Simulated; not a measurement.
# C4O4, a composed functional: a self-consistent calculation at fixed positions

Program: an electronic-structure code (development build), plane waves with its own PAW datasets. The cell is strained, with displaced atoms. It was generated, and needn't be a real material.

## Input

Lengths are in Å, energies in eV and positions fractional. Keys for the starting density, mixing and convergence are left out.

```yaml
crystal:
  lattice:
    - [5.5761818, -0.0354464, 0.05643271]
    - [-0.0354464, 5.67543349, -0.13536223]
    - [0.05643271, -0.13536223, 5.60361847]
  atoms:
    - { symbol: C, position: [0.95350992, 0.95776831, 0.95972969] }
    - { symbol: C, position: [0.54128818, 0.04081481, 0.45919804] }
    - { symbol: C, position: [0.45715856, 0.54034739, 0.04296557] }
    - { symbol: C, position: [0.03952031, 0.45733713, 0.54309058] }
    - { symbol: O, position: [0.0667805, 0.06763383, 0.06358605] }
    - { symbol: O, position: [0.43307796, 0.93502663, 0.56731398] }
    - { symbol: O, position: [0.57180055, 0.43550803, 0.93399112] }
    - { symbol: O, position: [0.93499842, 0.56367788, 0.43199054] }
kpoints:
  mp_grid: { grid: [2, 2, 2], shift: [0, 0, 0] }
magnetization:
  spin_polarized: false
scf:
  occupations: { method: fermi_dirac }
hamiltonian:
  pseudopotentials: { kind: paw }
  xc: { exchange: pbe, correlation: pbe, exx: { coeff: 0.246 } }
basis:
  ecutwfc: 420
```

## Result

The hybrid ran on the mesh above. Its free energy and density were then corrected to a 3×3×3 mesh, by adding the change that a PBE run showed between the two meshes.

- Free energy: -3264.5340 eV per cell, -408.0667 eV per atom (its zero depends on the PAW datasets)
- Valence electrons: 40
- k-points at the start of the run: 8
- Spin: not polarised

Electrons near each atom are the smooth valence density's integral over a sphere (radii in Å: C 1.06, O 0.95). The spheres may overlap, only waves up to 11 Å⁻¹ are summed, and the values aren't ionic charges.

| Atom | Electrons |
|---|---|
| C 1 | 5.24 |
| C 2 | 5.22 |
| C 3 | 5.25 |
| C 4 | 5.08 |
| O 5 | 6.19 |
| O 6 | 6.19 |
| O 7 | 6.19 |
| O 8 | 6.14 |

Long-wave Fourier components of the smooth valence density, as its integral over the cell times exp(-iG·r), in electrons:

| h k l | d, Å | Re | Im |
|---|---|---|---|
| 0 1 0 | 5.670 | -0.06 | -0.12 |
| 0 0 1 | 5.598 | 0.09 | 0.04 |
| 1 0 0 | 5.575 | 0.09 | 0.21 |
| 0 1 -1 | 4.082 | -0.03 | -4.51 |
| 1 -1 0 | 3.999 | -0.20 | -4.39 |
| 1 0 1 | 3.990 | 0.02 | -4.19 |
| 1 1 0 | 3.952 | -0.13 | -4.65 |
| 1 0 -1 | 3.912 | 0.14 | 4.57 |
| 0 1 1 | 3.892 | -0.02 | -4.14 |
| 1 -1 1 | 3.330 | 22.8 | -0.89 |
| 1 1 -1 | 3.258 | 22.2 | -0.94 |
| 1 1 1 | 3.200 | 22.2 | 0.80 |
| 1 -1 -1 | 3.183 | 22.0 | 0.86 |
| 0 2 0 | 2.835 | 18.3 | 0.01 |

This state isn't known to be the ground state.
